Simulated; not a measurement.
# I6Si2, r2SCAN +U: a self-consistent calculation at fixed positions

Program: an electronic-structure code (development build), plane waves with its own PAW datasets. The cell is a known structure type with other elements put in, at an estimated volume. It was generated, and needn't be a real material.

## Input

Lengths are in Å, energies in eV and positions fractional. Keys for the starting density, mixing and convergence are left out.

```yaml
crystal:
  lattice:
    - [7.246166, 0.0, 0.0]
    - [-3.623083, 6.275366, 0.0]
    - [0.0, 0.0, 7.722343]
  atoms:
    - { symbol: I, position: [0.03, 0.37, 0.25] }
    - { symbol: I, position: [0.66, 0.03, 0.75] }
    - { symbol: I, position: [0.63, 0.66, 0.25] }
    - { symbol: I, position: [0.97, 0.63, 0.75] }
    - { symbol: I, position: [0.34, 0.97, 0.25] }
    - { symbol: I, position: [0.37, 0.34, 0.75] }
    - { symbol: Si, position: [0.3333, 0.6667, 0.25] }
    - { symbol: Si, position: [0.6666, 0.3333, 0.75] }
kpoints:
  mp_grid: { grid: [3, 3, 3], shift: [0.0, 0.0, 0.5] }
magnetization:
  spin_polarized: false
scf:
  occupations: { method: methfessel_paxton, width: 0.0217 }
  lower_state_search: "off"
hamiltonian:
  pseudopotentials: { kind: paw }
  xc: r2scan
  hubbard:
    projectors: all-electron-ortho-atomic
    sites: [{ species: I, l: p, u_eff: 4.5 }]
basis:
  ecutwfc: 500
```

## Result

- Free energy: -46433.4148 eV per cell, -5804.1768 eV per atom (its zero depends on the PAW datasets)
- Energy extrapolated to zero smearing: -46433.4146 eV per cell
- Valence electrons: 110
- k-points at the start of the run: 10
- Spin: not polarised

Electrons near each atom are the smooth valence density's integral over a sphere (radii in Å: I 1.40, Si 1.40). The spheres may overlap, only waves up to 11 Å⁻¹ are summed, and the values aren't ionic charges.

| Atom | Electrons |
|---|---|
| I 1 | 15.31 |
| I 2 | 15.31 |
| I 3 | 15.31 |
| I 4 | 15.31 |
| I 5 | 15.31 |
| I 6 | 15.31 |
| Si 7 | 4.28 |
| Si 8 | 4.28 |

Eigenvalues of the Hubbard occupation matrices (for one spin):

- I 1 5p: 0.69 0.95 0.95
- I 2 5p: 0.69 0.95 0.95
- I 3 5p: 0.69 0.95 0.95
- I 4 5p: 0.69 0.95 0.95
- I 5 5p: 0.69 0.95 0.95
- I 6 5p: 0.69 0.95 0.95

Long-wave Fourier components of the smooth valence density, as its integral over the cell times exp(-iG·r), in electrons:

| h k l | d, Å | Re | Im |
|---|---|---|---|
| 0 1 0 | 6.275 | -9.88 | 0.00 |
| 1 0 0 | 6.275 | -9.88 | 0.00 |
| 1 -1 0 | 6.275 | -9.88 | 0.00 |
| 0 1 1 | 4.870 | 12.2 | 0.00 |
| 0 1 -1 | 4.870 | -12.2 | 0.00 |
| 1 0 1 | 4.870 | -12.2 | 0.00 |
| 1 0 -1 | 4.870 | 12.2 | 0.00 |
| 1 -1 1 | 4.870 | 12.2 | 0.00 |
| 1 -1 -1 | 4.870 | -12.2 | 0.00 |
| 0 0 2 | 3.861 | -75.9 | 0.00 |
| 1 1 0 | 3.623 | -30.2 | 0.00 |
| 1 -2 0 | 3.623 | -30.2 | 0.00 |
| 2 -1 0 | 3.623 | -30.2 | 0.00 |
| 0 1 2 | 3.288 | 6.48 | 0.00 |

This state isn't known to be the ground state.
